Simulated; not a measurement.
# Si15C16, PBE: a self-consistent calculation at fixed positions

Program: an electronic-structure code (development build), plane waves with its own PAW datasets. The cell is a crystal's, with a point defect. It was generated, and needn't be a real material. It carries a charge of -3 e.

## Input

Lengths are in Å, energies in eV and positions fractional. Keys for the starting density, mixing and convergence are left out.

```yaml
crystal:
  lattice:
    - [-4.41335279, 4.41335279, 4.41335279]
    - [4.41335279, -4.41335279, 4.41335279]
    - [4.41335279, 4.41335279, -4.41335279]
  atoms:
    - { symbol: Si, position: [0.0, 0.25, 0.75] }
    - { symbol: Si, position: [0.0, 0.5, 0.5] }
    - { symbol: Si, position: [0.0, 0.75, 0.25] }
    - { symbol: Si, position: [0.25, 0.0, 0.75] }
    - { symbol: Si, position: [0.25, 0.25, 0.5] }
    - { symbol: Si, position: [0.25, 0.5, 0.25] }
    - { symbol: Si, position: [0.25, 0.75, 0.0] }
    - { symbol: Si, position: [0.5, 0.0, 0.5] }
    - { symbol: Si, position: [0.5, 0.25, 0.25] }
    - { symbol: Si, position: [0.5, 0.5, 0.0] }
    - { symbol: Si, position: [0.5, 0.75, 0.75] }
    - { symbol: Si, position: [0.75, 0.0, 0.25] }
    - { symbol: Si, position: [0.75, 0.25, 0.0] }
    - { symbol: Si, position: [0.75, 0.5, 0.75] }
    - { symbol: Si, position: [0.75, 0.75, 0.5] }
    - { symbol: C, position: [0.257368256, 0.257368256, 0.257368256], spin: 0.25 }
    - { symbol: C, position: [0.25, 0.5, 0.0] }
    - { symbol: C, position: [0.25, 0.75, 0.75] }
    - { symbol: C, position: [0.25, 0.0, 0.5] }
    - { symbol: C, position: [0.5, 0.25, 0.0] }
    - { symbol: C, position: [0.5, 0.5, 0.75] }
    - { symbol: C, position: [0.5, 0.75, 0.5] }
    - { symbol: C, position: [0.5, 0.0, 0.25] }
    - { symbol: C, position: [0.75, 0.25, 0.75] }
    - { symbol: C, position: [0.75, 0.5, 0.5] }
    - { symbol: C, position: [0.75, 0.75, 0.25] }
    - { symbol: C, position: [0.742631744, 0.0, 0.0], spin: 0.25 }
    - { symbol: C, position: [0.0, 0.25, 0.5] }
    - { symbol: C, position: [0.0, 0.5, 0.25] }
    - { symbol: C, position: [0.0, 0.742631744, 0.0], spin: 0.25 }
    - { symbol: C, position: [0.0, 0.0, 0.742631744], spin: 0.25 }
kpoints:
  mp_grid: { grid: [3, 3, 3], shift: [0.5, 0.5, 0.5] }
magnetization:
  spin_polarized: true
scf:
  occupations: { method: gaussian, width: 0.0304 }
hamiltonian:
  pseudopotentials: { kind: paw }
  xc: pbe
basis:
  ecutwfc: 420
total_charge: -3
```

## Result

- Free energy: -13522.6344 eV per cell, -436.2140 eV per atom (its zero depends on the PAW datasets)
- Energy extrapolated to zero smearing: -13522.6337 eV per cell
- Valence electrons: 127
- k-points at the start of the run: 4
- Spin: collinear
- Total spin moment of the cell: about 1.0 μB

Electrons near each atom are the smooth valence density's integral over a sphere (radii in Å: Si 1.40, C 1.06). The spheres may overlap, only waves up to 11 Å⁻¹ are summed, and the values aren't ionic charges. The spin moments are the program's own, from other spheres that don't overlap.

| Atom | Electrons | Spin moment, μB |
|---|---|---|
| Si 1 | 4.47 | 0.00 |
| Si 2 | 4.47 | 0.00 |
| Si 3 | 4.47 | 0.00 |
| Si 4 | 4.47 | 0.00 |
| Si 5 | 4.47 | 0.00 |
| Si 6 | 4.47 | 0.00 |
| Si 7 | 4.47 | 0.00 |
| Si 8 | 4.47 | 0.00 |
| Si 9 | 4.47 | 0.00 |
| Si 10 | 4.47 | 0.00 |
| Si 11 | 4.47 | 0.00 |
| Si 12 | 4.47 | 0.00 |
| Si 13 | 4.47 | 0.00 |
| Si 14 | 4.47 | 0.00 |
| Si 15 | 4.47 | 0.00 |
| C 16 | 4.01 | 0.12 |
| C 17 | 4.23 | 0.01 |
| C 18 | 4.23 | 0.01 |
| C 19 | 4.23 | 0.01 |
| C 20 | 4.23 | 0.01 |
| C 21 | 4.23 | 0.01 |
| C 22 | 4.23 | 0.01 |
| C 23 | 4.23 | 0.01 |
| C 24 | 4.23 | 0.01 |
| C 25 | 4.23 | 0.01 |
| C 26 | 4.23 | 0.01 |
| C 27 | 4.01 | 0.12 |
| C 28 | 4.23 | 0.01 |
| C 29 | 4.23 | 0.01 |
| C 30 | 4.01 | 0.12 |
| C 31 | 4.01 | 0.12 |

Long-wave Fourier components of the smooth valence density, as the integral over the cell of the density times exp(-iG·r), in electrons:

| h k l | d, Å | Re | Im |
|---|---|---|---|
| 0 0 1 | 6.241 | -3.01 | 0.00 |
| 0 1 0 | 6.241 | -3.01 | 0.00 |
| 0 1 -1 | 6.241 | -3.01 | 0.00 |
| 1 0 0 | 6.241 | -3.01 | 0.00 |
| 1 0 -1 | 6.241 | -3.01 | 0.00 |
| 1 -1 0 | 6.241 | -3.01 | 0.00 |
| 1 1 -1 | 4.413 | -2.66 | 0.00 |
| 1 -1 1 | 4.413 | -2.66 | 0.00 |
| 1 -1 -1 | 4.413 | -2.66 | 0.00 |
| 0 1 1 | 3.603 | -1.72 | 0.39 |
| 0 1 -2 | 3.603 | -1.72 | 0.39 |
| 0 2 -1 | 3.603 | -1.72 | -0.39 |
| 1 0 1 | 3.603 | -1.72 | 0.39 |
| 1 0 -2 | 3.603 | -1.72 | 0.39 |

This state isn't known to be the ground state.
